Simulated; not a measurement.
# HgIO5H3Pt, a composed functional: a self-consistent calculation at fixed positions

Program: an electronic-structure code (development build), plane waves with its own PAW datasets. The cell is a crystal's, with a point defect. It was generated, and needn't be a real material.

## Input

Lengths are in Å, energies in eV and positions fractional. Keys for the starting density, mixing and convergence are left out.

```yaml
crystal:
  lattice:
    - [4.905728, 0.022656, 0.084684]
    - [2.409934, 4.773492, 0.070173]
    - [1.440137, 2.000917, 5.217229]
  atoms:
    - { symbol: Hg, position: [0.008835, 0.005319, 0.006128] }
    - { symbol: I, position: [0.518089, 0.523585, 0.488679] }
    - { symbol: O, position: [0.757063, 0.421846, 0.746806] }
    - { symbol: O, position: [0.562691, 0.89392, 0.311321] }
    - { symbol: O, position: [0.53465, 0.135229, 0.678674] }
    - { symbol: H, position: [0.686041, 0.114493, 0.722735] }
    - { symbol: Pt, position: [0.2755, 0.592951, 0.225667] }
    - { symbol: O, position: [0.871595, 0.359059, 0.285221] }
    - { symbol: H, position: [0.934658, 0.27532, 0.444827] }
    - { symbol: O, position: [0.152734, 0.676673, 0.703053] }
    - { symbol: H, position: [0.201315, 0.560414, 0.88139] }
kpoints:
  mp_grid: { grid: [4, 4, 4], shift: [0.5, 0.0, 0.5] }
magnetization:
  spin_polarized: false
scf:
  occupations: { method: fermi_dirac, width: 0.012 }
  lower_state_search: "off"
hamiltonian:
  pseudopotentials: { kind: paw }
  xc:
    exchange: { pbe: { weight: 1.0, kappa: 0.503, mu: 0.1091 } }
    correlation: lyp
total_charge: 2
basis:
  ecutwfc: 420
```

## Result

- Free energy: -36168.6214 eV per cell, -3288.0565 eV per atom (its zero depends on the PAW datasets)
- Energy extrapolated to zero smearing: -36168.6206 eV per cell
- Valence electrons: 86
- k-points at the start of the run: 32
- Spin: not polarised

Electrons near each atom are the smooth valence density's integral over a sphere (radii in Å: Hg 1.40, I 1.40, O 0.95, H 0.66, Pt 1.40). The spheres may overlap, only waves up to 11 Å⁻¹ are summed, and the values aren't ionic charges.

| Atom | Electrons |
|---|---|
| Hg 1 | 19.22 |
| I 2 | 17.34 |
| O 3 | 5.61 |
| O 4 | 5.45 |
| O 5 | 6.01 |
| H 6 | 1.68 |
| Pt 7 | 18.15 |
| O 8 | 5.88 |
| H 9 | 1.27 |
| O 10 | 5.76 |
| H 11 | 1.03 |

Long-wave Fourier components of the smooth valence density, as its integral over the cell times exp(-iG·r), in electrons:

| h k l | d, Å | Re | Im |
|---|---|---|---|
| 0 0 1 | 5.179 | -2.21 | -10.0 |
| 0 1 0 | 4.436 | -11.2 | 5.79 |
| 1 0 0 | 4.353 | -1.65 | -5.03 |
| 0 1 1 | 4.210 | 31.9 | 7.13 |
| 1 1 1 | 4.047 | 4.81 | -1.54 |
| 1 1 0 | 3.980 | 33.6 | 3.88 |
| 1 0 1 | 3.484 | 17.3 | -4.07 |
| 1 0 -1 | 3.199 | 32.9 | -6.27 |
| 0 1 -1 | 2.889 | 12.2 | -5.59 |
| 1 1 2 | 2.737 | 23.4 | -11.6 |
| 0 1 2 | 2.706 | 14.0 | -2.82 |
| 1 1 -1 | 2.675 | 7.13 | 4.43 |
| 1 2 1 | 2.660 | 11.5 | 3.26 |
| 1 -1 0 | 2.635 | -0.23 | 6.77 |

This state isn't known to be the ground state.
